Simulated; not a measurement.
# Ge2Ag2La2, r2SCAN: a self-consistent calculation at fixed positions

Program: an electronic-structure code (development build), plane waves with its own PAW datasets. The cell is strained, with displaced atoms. It was generated, and needn't be a real material.

## Input

Lengths are in Å, energies in eV and positions fractional. Keys for the starting density, mixing and convergence are left out.

```yaml
crystal:
  lattice:
    - [2.294936, 3.991743, -0.085882]
    - [-2.276552, 3.981129, -0.105631]
    - [0.034211, -0.191537, 7.673129]
  atoms:
    - { symbol: Ge, position: [0.331446, 0.299339, 0.472338] }
    - { symbol: Ge, position: [0.617922, 0.709049, 0.977802] }
    - { symbol: Ag, position: [0.33304, 0.290557, 0.985293] }
    - { symbol: Ag, position: [0.70229, 0.684093, 0.467271] }
    - { symbol: La, position: [0.009051, 0.050906, 0.27455] }
    - { symbol: La, position: [0.988212, 0.99138, 0.760049] }
kpoints:
  mp_grid: { grid: [5, 5, 3], shift: [0.0, 0.5, 0.5] }
magnetization:
  spin_polarized: false
scf:
  occupations: { method: methfessel_paxton, width: 0.0396 }
  lower_state_search: "off"
hamiltonian:
  pseudopotentials: { kind: paw }
  xc: r2scan
basis:
  ecutwfc: 500
```

## Result

- Free energy: -36345.5756 eV per cell, -6057.5959 eV per atom (its zero depends on the PAW datasets)
- Energy extrapolated to zero smearing: -36345.5756 eV per cell
- Valence electrons: 88
- k-points at the start of the run: 38
- Spin: not polarised

Electrons near each atom are the smooth valence density's integral over a sphere (radii in Å: Ge 1.40, Ag 1.40, La 1.40). The spheres may overlap, only waves up to 11 Å⁻¹ are summed, and the values aren't ionic charges.

| Atom | Electrons |
|---|---|
| Ge 1 | 13.21 |
| Ge 2 | 13.14 |
| Ag 3 | 18.27 |
| Ag 4 | 18.31 |
| La 5 | 8.29 |
| La 6 | 8.18 |

Long-wave Fourier components of the smooth valence density, as the integral over the cell of the density times exp(-iG·r), in electrons:

| h k l | d, Å | Re | Im |
|---|---|---|---|
| 0 0 1 | 7.666 | -0.45 | -2.35 |
| 1 1 0 | 3.983 | -23.5 | -2.49 |
| 1 0 0 | 3.973 | -13.9 | -0.82 |
| 0 1 0 | 3.956 | -4.65 | -2.18 |
| 0 0 2 | 3.833 | 37.7 | 17.9 |
| 1 1 -1 | 3.607 | 4.92 | -0.07 |
| 0 1 -1 | 3.563 | 3.34 | -6.91 |
| 1 0 -1 | 3.552 | -6.58 | -8.95 |
| 1 0 1 | 3.504 | -5.41 | -8.88 |
| 0 1 1 | 3.471 | 0.94 | -4.29 |
| 1 1 1 | 3.466 | -0.30 | 4.24 |
| 1 1 -2 | 2.832 | -35.6 | 7.52 |
| 0 1 -2 | 2.798 | -17.6 | 2.42 |
| 1 0 -2 | 2.782 | -25.0 | 3.05 |

This state isn't known to be the ground state.
